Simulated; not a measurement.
# ErN, PBE +U: a self-consistent calculation at fixed positions

Program: an electronic-structure code (development build), plane waves with its own PAW datasets. The cell is a known structure type with other elements put in, then strained and with its atoms displaced. It was generated, and needn't be a real material.

## Input

Lengths are in Å, energies in eV and positions fractional. Keys for the starting density, mixing and convergence are left out.

```yaml
crystal:
  lattice:
    - [-0.003048, 2.493718, 2.48129]
    - [2.492011, -0.010647, 2.488889]
    - [2.483405, 2.49271, -0.002041]
  atoms:
    - { symbol: Er, position: [0.019334, 0.026976, 0.936383], spin: 3.0 }
    - { symbol: "N", position: [0.539548, 0.492065, 0.440194] }
kpoints:
  mp_grid: { grid: [6, 6, 6], shift: [0.5, 0.0, 0.0] }
magnetization:
  spin_polarized: true
scf:
  occupations: { method: fermi_dirac }
hamiltonian:
  pseudopotentials: { kind: paw }
  xc: pbe
  hubbard:
    sites: [{ species: Er, l: f, u_eff: 2.17 }]
    projectors: all-electron-ortho-atomic
basis:
  ecutwfc: 420
```

## Result

- Free energy: -12473.8610 eV per cell, -6236.9305 eV per atom (its zero depends on the PAW datasets)
- Energy extrapolated to zero smearing: -12473.8586 eV per cell
- Valence electrons: 27
- k-points at the start of the run: 108
- Spin: collinear
- Total spin moment of the cell: about 3.0 μB

Electrons near each atom are the smooth valence density's integral over a sphere (radii in Å: Er 1.40, N 1.02). The spheres may overlap, only waves up to 11 Å⁻¹ are summed, and the values aren't ionic charges. The spin moments are the program's own, from other spheres that don't overlap.

| Atom | Electrons | Spin moment, μB |
|---|---|---|
| Er 1 | 19.90 | 2.92 |
| N 2 | 4.77 | 0.01 |

Eigenvalues of the Hubbard occupation matrices (spin up; spin down):

- Er 1 4f: 1.00 1.00 1.00 1.00 1.00 1.00 1.00; 0.02 0.04 0.04 1.00 1.00 1.00 1.00

Long-wave Fourier components of the smooth valence density, as its integral over the cell times exp(-iG·r), in electrons:

| h k l | d, Å | Re | Im |
|---|---|---|---|
| 0 1 0 | 2.887 | 10.4 | -2.54 |
| 1 0 0 | 2.875 | 10.6 | -0.86 |
| 0 0 1 | 2.874 | 9.75 | 4.21 |
| 1 1 1 | 2.871 | 10.6 | 0.92 |
| 1 0 1 | 2.498 | 15.0 | 3.81 |
| 0 1 1 | 2.489 | 14.8 | 4.08 |
| 1 1 0 | 2.486 | 14.8 | -4.16 |
| 1 -1 0 | 1.768 | 10.1 | -0.04 |
| 0 1 -1 | 1.766 | 8.68 | -5.12 |
| 1 2 1 | 1.761 | 10.0 | -0.17 |
| 1 1 2 | 1.759 | 8.75 | 4.96 |
| 2 1 1 | 1.759 | 10.0 | -0.22 |
| 1 0 -1 | 1.757 | 8.62 | -5.13 |
| 1 -1 1 | 1.509 | 5.05 | 2.82 |

This state isn't known to be the ground state. An open f shell has many self-consistent states, and a run often ends in a higher one.
